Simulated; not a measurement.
# Ca8Cu4O12, PBE: a self-consistent calculation at fixed positions

Program: an electronic-structure code (development build), plane waves with its own PAW datasets. The cell is strained, with displaced atoms. It was generated, and needn't be a real material.

## Input

Lengths are in Å, energies in eV and positions fractional. Keys for the starting density, mixing and convergence are left out.

```yaml
crystal:
  lattice:
    - [-0.140583, -4.141771, 6.709347]
    - [-0.018659, -3.85859, -6.545165]
    - [6.243726, 2.164421, -1.755094]
  atoms:
    - { symbol: Ca, position: [0.723216, 0.37911, 0.288505] }
    - { symbol: Ca, position: [0.189743, 0.921628, 0.269583] }
    - { symbol: Ca, position: [0.015632, 0.176197, 0.312828] }
    - { symbol: Ca, position: [0.46373, 0.638133, 0.279448] }
    - { symbol: Ca, position: [0.517116, 0.327352, 0.733633] }
    - { symbol: Ca, position: [0.00814, 0.860233, 0.731366] }
    - { symbol: Ca, position: [0.740462, 0.071922, 0.707612] }
    - { symbol: Ca, position: [0.228214, 0.560274, 0.707409] }
    - { symbol: Cu, position: [0.229951, 0.257716, 0.002972] }
    - { symbol: Cu, position: [0.74192, 0.750393, 0.001721] }
    - { symbol: Cu, position: [0.497448, 0.995205, 0.998028] }
    - { symbol: Cu, position: [0.010056, 0.497955, 0.016414] }
    - { symbol: O, position: [0.88023, 0.459733, 0.680354] }
    - { symbol: O, position: [0.398801, 0.965049, 0.701603] }
    - { symbol: O, position: [0.107558, 0.214548, 0.657983] }
    - { symbol: O, position: [0.630117, 0.728684, 0.642546] }
    - { symbol: O, position: [0.378394, 0.314304, 0.335074] }
    - { symbol: O, position: [0.871549, 0.804242, 0.33739] }
    - { symbol: O, position: [0.618826, 0.001461, 0.329001] }
    - { symbol: O, position: [0.136453, 0.582451, 0.318337] }
    - { symbol: O, position: [0.025578, 0.037141, 0.018732] }
    - { symbol: O, position: [0.517788, 0.497022, 0.995599] }
    - { symbol: O, position: [0.744902, 0.256602, 0.978756] }
    - { symbol: O, position: [0.247227, 0.734071, 0.995416] }
kpoints:
  mp_grid: { grid: [3, 3, 3], shift: [0.5, 0.5, 0.0] }
magnetization:
  spin_polarized: false
scf:
  occupations: { method: fermi_dirac, width: 0.0304 }
  lower_state_search: "off"
hamiltonian:
  pseudopotentials: { kind: paw }
  xc: pbe
basis:
  ecutwfc: 420
```

## Result

- Free energy: -47862.5321 eV per cell, -1994.2722 eV per atom (its zero depends on the PAW datasets)
- Energy extrapolated to zero smearing: -47862.5225 eV per cell
- Valence electrons: 228
- k-points at the start of the run: 14
- Spin: not polarised

Electrons near each atom are the smooth valence density's integral over a sphere (radii in Å: Ca 1.40, Cu 1.40, O 0.95). The spheres may overlap, only waves up to 11 Å⁻¹ are summed, and the values aren't ionic charges.

| Atom | Electrons |
|---|---|
| Ca 1 | 8.45 |
| Ca 2 | 8.62 |
| Ca 3 | 8.64 |
| Ca 4 | 8.65 |
| Ca 5 | 8.66 |
| Ca 6 | 8.52 |
| Ca 7 | 8.62 |
| Ca 8 | 8.57 |
| Cu 9 | 19.16 |
| Cu 10 | 18.62 |
| Cu 11 | 18.98 |
| Cu 12 | 19.09 |
| O 13 | 5.58 |
| O 14 | 5.62 |
| O 15 | 5.62 |
| O 16 | 5.56 |
| O 17 | 5.61 |
| O 18 | 5.56 |
| O 19 | 5.56 |
| O 20 | 5.61 |
| O 21 | 5.77 |
| O 22 | 5.66 |
| O 23 | 5.68 |
| O 24 | 5.65 |

Long-wave Fourier components of the smooth valence density, as its integral over the cell times exp(-iG·r), in electrons:

| h k l | d, Å | Re | Im |
|---|---|---|---|
| 0 1 0 | 6.637 | 0.02 | -2.69 |
| 1 -1 0 | 6.370 | 1.99 | 7.78 |
| 1 0 0 | 6.321 | 3.12 | -2.33 |
| 0 0 1 | 6.184 | 56.9 | -1.42 |
| 1 0 -1 | 5.820 | 3.87 | -0.44 |
| 1 -1 -1 | 5.207 | -2.75 | 4.27 |
| 0 1 -1 | 4.932 | -4.27 | -3.21 |
| 0 1 1 | 4.204 | 0.74 | 2.75 |
| 1 -1 1 | 3.931 | -2.72 | -4.97 |
| 2 -1 -1 | 3.857 | 10.4 | 0.40 |
| 1 1 -1 | 3.847 | -28.8 | 1.44 |
| 1 -2 0 | 3.788 | 3.84 | -0.42 |
| 1 1 0 | 3.758 | -32.8 | 1.97 |
| 1 0 1 | 3.705 | -4.63 | -5.75 |

This state isn't known to be the ground state.
